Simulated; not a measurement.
# CoGa3, HSE06: a self-consistent calculation at fixed positions

Program: an electronic-structure code (development build), plane waves with its own PAW datasets. The cell is a known structure type with other elements put in, at an estimated volume. It was generated, and needn't be a real material.

## Input

Lengths are in Å, energies in eV and positions fractional. Keys for the starting density, mixing and convergence are left out.

```yaml
crystal:
  lattice:
    - [0.0, 3.82412901, 0.0]
    - [3.82412901, 0.0, 0.0]
    - [1.912065, 1.912065, -3.94427169]
  atoms:
    - { symbol: Co, position: [0.0, 0.0, 0.0], spin: 3.0 }
    - { symbol: Ga, position: [0.75, 0.25, 0.5], spin: 0.0 }
    - { symbol: Ga, position: [0.25, 0.75, 0.5], spin: 0.0 }
    - { symbol: Ga, position: [0.5, 0.5, 0.0], spin: 0.0 }
kpoints:
  mp_grid: { grid: [5, 5, 5], shift: [0, 0, 0] }
magnetization:
  spin_polarized: true
scf:
  occupations: { method: fermi_dirac, width: 0.0784 }
hamiltonian:
  pseudopotentials: { kind: paw }
  xc: hse06
basis:
  ecutwfc: 420
```

## Result

- Free energy: -16474.3626 eV per cell, -4118.5906 eV per atom (its zero depends on the PAW datasets)
- Energy extrapolated to zero smearing: -16474.3551 eV per cell
- Valence electrons: 56
- k-points at the start of the run: 18
- Spin: collinear
- Total spin moment of the cell: about 1.5 μB

Electrons near each atom are the smooth valence density's integral over a sphere (radii in Å: Co 1.39, Ga 1.40). The spheres may overlap, only waves up to 11 Å⁻¹ are summed, and the values aren't ionic charges. The spin moments are the program's own, from other spheres that don't overlap.

| Atom | Electrons | Spin moment, μB |
|---|---|---|
| Co 1 | 16.56 | 1.79 |
| Ga 2 | 12.23 | -0.03 |
| Ga 3 | 12.23 | -0.03 |
| Ga 4 | 12.23 | -0.04 |

Long-wave Fourier components of the smooth valence density, as its integral over the cell times exp(-iG·r), in electrons:

| h k l | d, Å | Re | Im |
|---|---|---|---|
| 0 0 1 | 3.944 | 3.83 | 0.00 |
| 0 1 0 | 3.441 | 3.71 | 0.00 |
| 0 1 1 | 3.441 | 3.71 | 0.00 |
| 1 0 0 | 3.441 | 3.71 | 0.00 |
| 1 0 1 | 3.441 | 3.71 | 0.00 |
| 1 1 1 | 2.704 | 3.36 | 0.00 |
| 1 -1 0 | 2.704 | 3.36 | 0.00 |
| 1 -1 1 | 2.230 | 33.0 | 0.00 |
| 1 -1 -1 | 2.230 | 33.0 | 0.00 |
| 1 1 0 | 2.230 | 33.0 | 0.00 |
| 1 1 2 | 2.230 | 33.0 | 0.00 |
| 0 1 2 | 2.167 | 2.82 | 0.00 |
| 0 1 -1 | 2.167 | 2.82 | 0.00 |
| 1 0 2 | 2.167 | 2.82 | 0.00 |

This state isn't known to be the ground state.
